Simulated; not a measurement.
# SnVFe2, r2SCAN +U: a self-consistent calculation at fixed positions

Program: an electronic-structure code (development build), plane waves with its own PAW datasets. The cell is a slab in vacuum. It was generated, and needn't be a real material.

## Input

Lengths are in Å, energies in eV and positions fractional. Keys for the starting density, mixing and convergence are left out.

```yaml
crystal:
  lattice:
    - [4.132296, 0.0, 0.0]
    - [1.994656, 3.716637, 0.0]
    - [0.0, 0.0, 14.566494]
  atoms:
    - { symbol: Sn, position: [0.109185, 0.15333, 0.081478], spin: 0.0 }
    - { symbol: V, position: [0.876659, 0.777711, 0.193881], spin: 2.0 }
    - { symbol: Fe, position: [0.511817, 0.45601, 0.140664], spin: 4.0 }
    - { symbol: Fe, position: [0.72399, 0.846103, 0.030613], spin: 4.0 }
kpoints:
  mp_grid: { grid: [5, 5, 1], shift: [0.5, 0.0, 0.0] }
magnetization:
  spin_polarized: true
scf:
  occupations: { method: fermi_dirac }
hamiltonian:
  pseudopotentials: { kind: paw }
  xc: r2scan
  hubbard:
    projectors: all-electron-ortho-atomic
    sites:
      - { species: Fe, l: d, u_eff: 3.86 }
      - { species: V, l: d, u_eff: 3.31 }
basis:
  ecutwfc: 500
```

## Result

- Free energy: -17917.7611 eV per cell, -4479.4403 eV per atom (its zero depends on the PAW datasets)
- Energy extrapolated to zero smearing: -17917.7341 eV per cell
- Valence electrons: 59
- k-points at the start of the run: 13
- Spin: collinear
- Total spin moment of the cell: about 2.5 μB

Electrons near each atom are the smooth valence density's integral over a sphere (radii in Å: Sn 1.40, V 1.40, Fe 1.40). The spheres may overlap, only waves up to 11 Å⁻¹ are summed, and the values aren't ionic charges. The spin moments are the program's own, from other spheres that don't overlap.

| Atom | Electrons | Spin moment, μB |
|---|---|---|
| Sn 1 | 12.78 | -0.01 |
| V 2 | 12.13 | -2.70 |
| Fe 3 | 15.78 | 2.77 |
| Fe 4 | 15.58 | 2.81 |

Long-wave Fourier components of the smooth valence density, as the integral over the cell of the density times exp(-iG·r), in electrons:

| h k l | d, Å | Re | Im |
|---|---|---|---|
| 0 0 1 | 14.566 | 41.7 | -33.7 |
| 0 0 2 | 7.283 | 8.45 | -38.9 |
| 0 0 3 | 4.856 | -9.73 | -20.1 |
| 0 1 0 | 3.717 | 2.13 | 8.31 |
| 0 0 4 | 3.642 | -5.59 | -2.98 |
| 1 0 0 | 3.641 | -0.58 | 13.8 |
| 0 1 1 | 3.601 | 8.70 | 8.12 |
| 0 1 -1 | 3.601 | 0.39 | 0.62 |
| 1 1 0 | 3.582 | -4.94 | 6.05 |
| 1 0 1 | 3.532 | 5.03 | 9.97 |
| 1 0 -1 | 3.532 | -7.51 | 9.39 |
| 1 1 1 | 3.478 | -0.20 | -0.67 |
| 1 1 -1 | 3.478 | -11.2 | 3.36 |
| 0 1 2 | 3.311 | 10.1 | 2.82 |

This state isn't known to be the ground state.
